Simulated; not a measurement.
# EuGeS4Ce2Sn, PBE: a self-consistent calculation at fixed positions

Program: an electronic-structure code (development build), plane waves with its own PAW datasets. The cell is a crystal's, with a point defect. It was generated, and needn't be a real material.

## Input

Lengths are in Å, energies in eV and positions fractional. Keys for the starting density, mixing and convergence are left out.

```yaml
crystal:
  lattice:
    - [-3.518297, 3.494328, 4.177623]
    - [3.58122, -3.568974, 4.294612]
    - [3.603788, 3.654465, -4.241102]
  atoms:
    - { symbol: Eu, position: [0.996906, 0.995473, 0.990533] }
    - { symbol: Ge, position: [0.506921, 0.501397, 0.006081] }
    - { symbol: S, position: [0.467288, 0.457005, 0.603946] }
    - { symbol: S, position: [0.534243, 0.141791, 0.996414] }
    - { symbol: S, position: [0.848071, 0.858484, 0.384955] }
    - { symbol: S, position: [0.151047, 0.543663, 0.006446] }
    - { symbol: Ce, position: [0.752521, 0.242989, 0.490167] }
    - { symbol: Ce, position: [0.249431, 0.75457, 0.501767] }
    - { symbol: Sn, position: [0.606854, 0.819329, 0.003667] }
kpoints:
  mp_grid: { grid: [4, 3, 4], shift: [0.0, 0.0, 0.0] }
magnetization:
  spin_polarized: false
scf:
  occupations: { method: fermi_dirac }
  lower_state_search: "off"
hamiltonian:
  pseudopotentials: { kind: paw }
  xc: pbe
basis:
  ecutwfc: 420
```

## Result

- Free energy: -35837.7716 eV per cell, -3981.9746 eV per atom (its zero depends on the PAW datasets)
- Energy extrapolated to zero smearing: -35837.1042 eV per cell
- Valence electrons: 93
- k-points at the start of the run: 26
- Spin: not polarised

Electrons near each atom are the smooth valence density's integral over a sphere (radii in Å: Eu 1.40, Ge 1.40, S 1.32, Ce 1.40, Sn 1.40). The spheres may overlap, only waves up to 11 Å⁻¹ are summed, and the values aren't ionic charges.

| Atom | Electrons |
|---|---|
| Eu 1 | 14.82 |
| Ge 2 | 13.55 |
| S 3 | 5.54 |
| S 4 | 5.61 |
| S 5 | 5.69 |
| S 6 | 5.40 |
| Ce 7 | 9.52 |
| Ce 8 | 9.48 |
| Sn 9 | 13.44 |

Long-wave Fourier components of the smooth valence density, as its integral over the cell times exp(-iG·r), in electrons:

| h k l | d, Å | Re | Im |
|---|---|---|---|
| 0 1 0 | 5.520 | 4.03 | 11.1 |
| 0 1 -1 | 5.511 | 2.80 | 10.2 |
| 1 0 -1 | 5.438 | -11.6 | 6.42 |
| 1 0 0 | 5.414 | -11.0 | 8.08 |
| 0 0 1 | 5.128 | 22.2 | -0.67 |
| 1 -1 0 | 5.006 | 13.5 | 10.7 |
| 1 1 -1 | 4.235 | -6.69 | -4.67 |
| 1 -1 -1 | 3.591 | 24.5 | 8.21 |
| 1 -1 1 | 3.573 | 25.7 | 8.96 |
| 0 2 -1 | 3.271 | 24.6 | -3.21 |
| 1 1 -2 | 3.269 | 22.9 | 4.49 |
| 1 1 0 | 3.262 | 22.6 | 6.07 |
| 2 0 -1 | 3.197 | 31.7 | -18.8 |
| 0 1 1 | 3.032 | 4.65 | 3.86 |

This state isn't known to be the ground state.
